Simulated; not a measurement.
# GeCClH5, a composed functional: a self-consistent calculation at fixed positions

Program: an electronic-structure code (development build), plane waves with its own PAW datasets. The system is an isolated atom, molecule or cluster in a periodic box.

## Input

Lengths are in Å, energies in eV and positions fractional. Keys for the starting density, mixing and convergence are left out.

```yaml
crystal:
  lattice:
    - [12.34947, 0.0, 0.0]
    - [0.0, 13.461889, 0.0]
    - [0.0, 0.0, 13.179636]
  atoms:
    - { symbol: Ge, position: [0.495327893, 0.529148603, 0.559042974] }
    - { symbol: C, position: [0.485949251, 0.58131063, 0.423944634] }
    - { symbol: Cl, position: [0.480575725, 0.36631583, 0.551921389] }
    - { symbol: H, position: [0.600687068, 0.554864434, 0.60582472] }
    - { symbol: H, position: [0.399312932, 0.563169819, 0.625839222] }
    - { symbol: H, position: [0.422162463, 0.63368417, 0.419947498] }
    - { symbol: H, position: [0.473620725, 0.524334004, 0.374160778] }
    - { symbol: H, position: [0.55938022, 0.620352664, 0.404875674] }
kpoints:
  mp_grid: { grid: [1, 1, 1], shift: [0.0, 0.0, 0.0] }
magnetization:
  spin_polarized: false
scf:
  occupations: { method: fermi_dirac }
  lower_state_search: "off"
hamiltonian:
  pseudopotentials: { kind: paw }
  xc: { exchange: rpw86, correlation: lda }
basis:
  ecutwfc: 420
```

## Result

- Free energy: -5820.8762 eV per cell, -727.6095 eV per atom (its zero depends on the PAW datasets)
- Energy extrapolated to zero smearing: -5820.8762 eV per cell
- Valence electrons: 30
- k-points at the start of the run: 1
- Spin: not polarised

Electrons near each atom are the smooth valence density's integral over a sphere (radii in Å: Ge 1.40, C 1.06, Cl 1.28, H 0.66). The spheres may overlap, only waves up to 11 Å⁻¹ are summed, and the values aren't ionic charges.

| Atom | Electrons |
|---|---|
| Ge 1 | 13.58 |
| C 2 | 4.63 |
| Cl 3 | 6.22 |
| H 4 | 0.75 |
| H 5 | 0.71 |
| H 6 | 0.92 |
| H 7 | 0.97 |
| H 8 | 0.90 |

Long-wave Fourier components of the smooth valence density, as its integral over the cell times exp(-iG·r), in electrons:

| h k l | d, Å | Re | Im |
|---|---|---|---|
| 0 1 0 | 13.462 | -25.5 | 1.42 |
| 0 0 1 | 13.180 | -26.4 | 4.96 |
| 1 0 0 | 12.350 | -28.4 | -1.84 |
| 0 1 1 | 9.418 | 24.3 | -5.40 |
| 0 1 -1 | 9.418 | 20.4 | 3.54 |
| 1 1 0 | 9.100 | 23.9 | 0.16 |
| 1 -1 0 | 9.100 | 24.4 | 2.65 |
| 1 0 1 | 9.012 | 25.2 | -3.04 |
| 1 0 -1 | 9.012 | 24.9 | 6.21 |
| 1 1 1 | 7.489 | -23.0 | 3.54 |
| 1 1 -1 | 7.489 | -19.1 | -4.30 |
| 1 -1 1 | 7.489 | -19.8 | 2.38 |
| 1 -1 -1 | 7.489 | -23.3 | -6.41 |
| 0 2 0 | 6.731 | 15.2 | -4.77 |

This state isn't known to be the ground state.
